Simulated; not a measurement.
# CoHfF6, PBE0: a self-consistent calculation at fixed positions

Program: an electronic-structure code (development build), plane waves with its own PAW datasets. The cell is a known structure type with other elements put in, then strained and with its atoms displaced. It was generated, and needn't be a real material.

## Input

Lengths are in Å, energies in eV and positions fractional. Keys for the starting density, mixing and convergence are left out.

```yaml
crystal:
  lattice:
    - [5.526504, 0.038813, -0.034983]
    - [-2.729639, 4.701478, 0.072337]
    - [-2.781877, 1.60822, 4.7311]
  atoms:
    - { symbol: Co, position: [0.046628, 0.966204, 0.059947] }
    - { symbol: Hf, position: [0.541172, 0.537881, 0.489358] }
    - { symbol: F, position: [0.117984, 0.229784, 0.255804] }
    - { symbol: F, position: [0.729828, 0.60563, 0.277849] }
    - { symbol: F, position: [0.364812, 0.853892, 0.213644] }
    - { symbol: F, position: [0.822772, 0.714556, 0.74634] }
    - { symbol: F, position: [0.236466, 0.305135, 0.786997] }
    - { symbol: F, position: [0.668185, 0.134585, 0.741823] }
kpoints:
  mp_grid: { grid: [3, 3, 2], shift: [0, 0, 0] }
magnetization:
  spin_polarized: false
scf:
  occupations: { method: fermi_dirac, width: 0.0384 }
hamiltonian:
  pseudopotentials: { kind: paw }
  xc: pbe0
basis:
  ecutwfc: 420
```

## Result

The hybrid ran on the mesh above. Its free energy and density were then corrected to a 4×4×4 mesh, by adding the change that a PBE run showed between the two meshes.

- Free energy: -25697.2769 eV per cell, -3212.1596 eV per atom (its zero depends on the PAW datasets)
- Valence electrons: 85
- k-points at the start of the run: 10
- Spin: not polarised

Electrons near each atom are the smooth valence density's integral over a sphere (radii in Å: Co 1.39, Hf 1.40, F 0.96). The spheres may overlap, only waves up to 11 Å⁻¹ are summed, and the values aren't ionic charges.

| Atom | Electrons |
|---|---|
| Co 1 | 16.61 |
| Hf 2 | 24.89 |
| F 3 | 6.72 |
| F 4 | 6.91 |
| F 5 | 6.85 |
| F 6 | 6.87 |
| F 7 | 6.72 |
| F 8 | 6.72 |

Long-wave Fourier components of the smooth valence density, as the integral over the cell of the density times exp(-iG·r), in electrons:

| h k l | d, Å | Re | Im |
|---|---|---|---|
| 0 0 1 | 4.694 | -6.46 | -6.52 |
| 1 0 0 | 4.543 | -6.50 | 3.25 |
| 1 -1 -1 | 4.523 | -7.62 | 0.20 |
| 0 1 0 | 4.444 | -5.82 | 5.73 |
| 1 0 -1 | 3.964 | 39.4 | -9.34 |
| 0 1 1 | 3.963 | 40.7 | -5.17 |
| 1 -1 0 | 3.891 | 39.0 | -6.92 |
| 1 -1 -2 | 2.857 | 22.0 | -6.15 |
| 1 0 1 | 2.839 | 18.6 | -13.7 |
| 0 1 -1 | 2.791 | 20.8 | 0.34 |
| 2 -1 -1 | 2.763 | 12.1 | -8.09 |
| 1 1 0 | 2.751 | 13.1 | -15.3 |
| 1 -2 -1 | 2.717 | 15.1 | 1.42 |
| 0 1 2 | 2.444 | -2.77 | -6.31 |

This state isn't known to be the ground state. Spin polarisation was switched off, and a magnetic state may lie much lower.
